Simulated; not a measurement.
# K3GaF6, a composed functional: a self-consistent calculation at fixed positions

Program: an electronic-structure code (development build), plane waves with its own PAW datasets. The cell is a known structure type with other elements put in, then strained and with its atoms displaced. It was generated, and needn't be a real material.

## Input

Lengths are in Å, energies in eV and positions fractional. Keys for the starting density, mixing and convergence are left out.

```yaml
crystal:
  lattice:
    - [0.135749, 4.437353, 4.437385]
    - [4.477002, 0.226428, 4.346706]
    - [4.645547, 4.515219, 0.057883]
  atoms:
    - { symbol: K, position: [0.746199, 0.736604, 0.755728] }
    - { symbol: K, position: [0.22642, 0.255612, 0.261527] }
    - { symbol: K, position: [0.994963, 0.008668, 0.999066] }
    - { symbol: Ga, position: [0.479411, 0.504108, 0.501483] }
    - { symbol: F, position: [0.303927, 0.695171, 0.706965] }
    - { symbol: F, position: [0.702791, 0.310573, 0.686837] }
    - { symbol: F, position: [0.694212, 0.301993, 0.293127] }
    - { symbol: F, position: [0.291797, 0.720151, 0.287779] }
    - { symbol: F, position: [0.702608, 0.702373, 0.291697] }
    - { symbol: F, position: [0.301404, 0.280279, 0.705044] }
kpoints:
  mp_grid: { grid: [4, 4, 4], shift: [0.0, 0.0, 0.0] }
magnetization:
  spin_polarized: false
scf:
  occupations: { method: fermi_dirac, width: 0.0241 }
  lower_state_search: "off"
hamiltonian:
  pseudopotentials: { kind: paw }
  xc: { exchange: { rpbe: 0.56, rpw86: 0.44 }, correlation: lyp }
basis:
  ecutwfc: 420
```

## Result

- Free energy: -13339.0807 eV per cell, -1333.9081 eV per atom (its zero depends on the PAW datasets)
- Energy extrapolated to zero smearing: -13339.0807 eV per cell
- Valence electrons: 82
- k-points at the start of the run: 36
- Spin: not polarised

Electrons near each atom are the smooth valence density's integral over a sphere (radii in Å: K 1.40, Ga 1.40, F 0.96). The spheres may overlap, only waves up to 11 Å⁻¹ are summed, and the values aren't ionic charges.

| Atom | Electrons |
|---|---|
| K 1 | 7.78 |
| K 2 | 7.78 |
| K 3 | 7.88 |
| Ga 4 | 14.72 |
| F 5 | 6.76 |
| F 6 | 6.77 |
| F 7 | 6.75 |
| F 8 | 6.79 |
| F 9 | 6.75 |
| F 10 | 6.79 |

Long-wave Fourier components of the smooth valence density, as its integral over the cell times exp(-iG·r), in electrons:

| h k l | d, Å | Re | Im |
|---|---|---|---|
| 1 1 1 | 5.247 | -14.8 | -1.33 |
| 0 0 1 | 5.152 | -15.3 | -0.23 |
| 1 0 0 | 5.039 | -15.0 | -1.07 |
| 0 1 0 | 4.899 | -15.8 | 0.02 |
| 0 1 1 | 4.485 | 19.1 | 0.24 |
| 1 1 0 | 4.361 | 18.6 | -1.80 |
| 1 0 1 | 4.354 | 18.9 | 0.09 |
| 1 1 2 | 3.237 | 17.6 | 0.58 |
| 1 0 -1 | 3.141 | 17.2 | 2.31 |
| 2 1 1 | 3.135 | 17.0 | 3.28 |
| 1 2 1 | 3.112 | 16.8 | -1.26 |
| 0 1 -1 | 3.029 | 16.6 | 1.64 |
| 1 -1 0 | 3.022 | 17.0 | 0.66 |
| 1 2 2 | 2.745 | -2.94 | -0.89 |

This state isn't known to be the ground state.
